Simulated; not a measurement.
# Lu2N6C3, PBE: a self-consistent calculation at fixed positions

Program: an electronic-structure code (development build), plane waves with its own PAW datasets. The cell is disordered. It was generated, and needn't be a real material.

## Input

Lengths are in Å, energies in eV and positions fractional. Keys for the starting density, mixing and convergence are left out.

```yaml
crystal:
  lattice:
    - [6.030203, 0.386507, -0.232022]
    - [0.851778, 5.002984, -0.862754]
    - [-1.269454, -0.108967, 5.709823]
  atoms:
    - { symbol: Lu, position: [0.952895, 0.499734, 0.251056] }
    - { symbol: Lu, position: [0.039478, 0.87776, 0.845431] }
    - { symbol: "N", position: [0.394033, 0.761914, 0.587176] }
    - { symbol: "N", position: [0.783677, 0.20498, 0.500197] }
    - { symbol: "N", position: [0.25276, 0.340159, 0.675851] }
    - { symbol: "N", position: [0.635501, 0.887477, 0.482771] }
    - { symbol: "N", position: [0.706697, 0.53705, 0.74366] }
    - { symbol: "N", position: [0.572416, 0.172622, 0.169434] }
    - { symbol: C, position: [0.327915, 0.052204, 0.294124] }
    - { symbol: C, position: [0.529344, 0.772115, 0.996982] }
    - { symbol: C, position: [0.596266, 0.23402, 0.840655] }
kpoints:
  mp_grid: { grid: [3, 4, 3], shift: [0.0, 0.0, 0.5] }
magnetization:
  spin_polarized: false
scf:
  occupations: { method: fermi_dirac }
  lower_state_search: "off"
hamiltonian:
  pseudopotentials: { kind: paw }
  xc: pbe
basis:
  ecutwfc: 420
```

## Result

- Free energy: -32491.8605 eV per cell, -2953.8055 eV per atom (its zero depends on the PAW datasets)
- Energy extrapolated to zero smearing: -32491.7619 eV per cell
- Valence electrons: 92
- k-points at the start of the run: 19
- Spin: not polarised

Electrons near each atom are the smooth valence density's integral over a sphere (radii in Å: Lu 1.40, N 1.02, C 1.06). The spheres may overlap, only waves up to 11 Å⁻¹ are summed, and the values aren't ionic charges.

| Atom | Electrons |
|---|---|
| Lu 1 | 22.53 |
| Lu 2 | 22.56 |
| N 3 | 4.23 |
| N 4 | 4.31 |
| N 5 | 4.27 |
| N 6 | 4.33 |
| N 7 | 4.32 |
| N 8 | 4.30 |
| C 9 | 3.08 |
| C 10 | 3.09 |
| C 11 | 3.05 |

Long-wave Fourier components of the smooth valence density, as its integral over the cell times exp(-iG·r), in electrons:

| h k l | d, Å | Re | Im |
|---|---|---|---|
| 1 0 0 | 5.742 | 23.6 | 7.17 |
| 0 0 1 | 5.576 | 3.67 | 2.29 |
| 0 1 0 | 4.934 | -1.86 | 9.99 |
| 1 0 -1 | 4.515 | 0.81 | 0.20 |
| 1 1 0 | 4.149 | -4.39 | 1.50 |
| 0 1 -1 | 4.048 | 18.2 | -14.4 |
| 1 1 -1 | 3.935 | 20.0 | -26.7 |
| 1 0 1 | 3.629 | 17.8 | -5.64 |
| 1 -1 0 | 3.436 | -13.3 | -18.0 |
| 0 1 1 | 3.421 | -6.42 | 26.8 |
| 1 -1 -1 | 2.940 | 1.59 | -42.0 |
| 1 1 1 | 2.937 | -0.91 | 36.1 |
| 1 -1 1 | 2.910 | 11.5 | 12.9 |
| 2 0 0 | 2.871 | 23.2 | -2.19 |

This state isn't known to be the ground state.
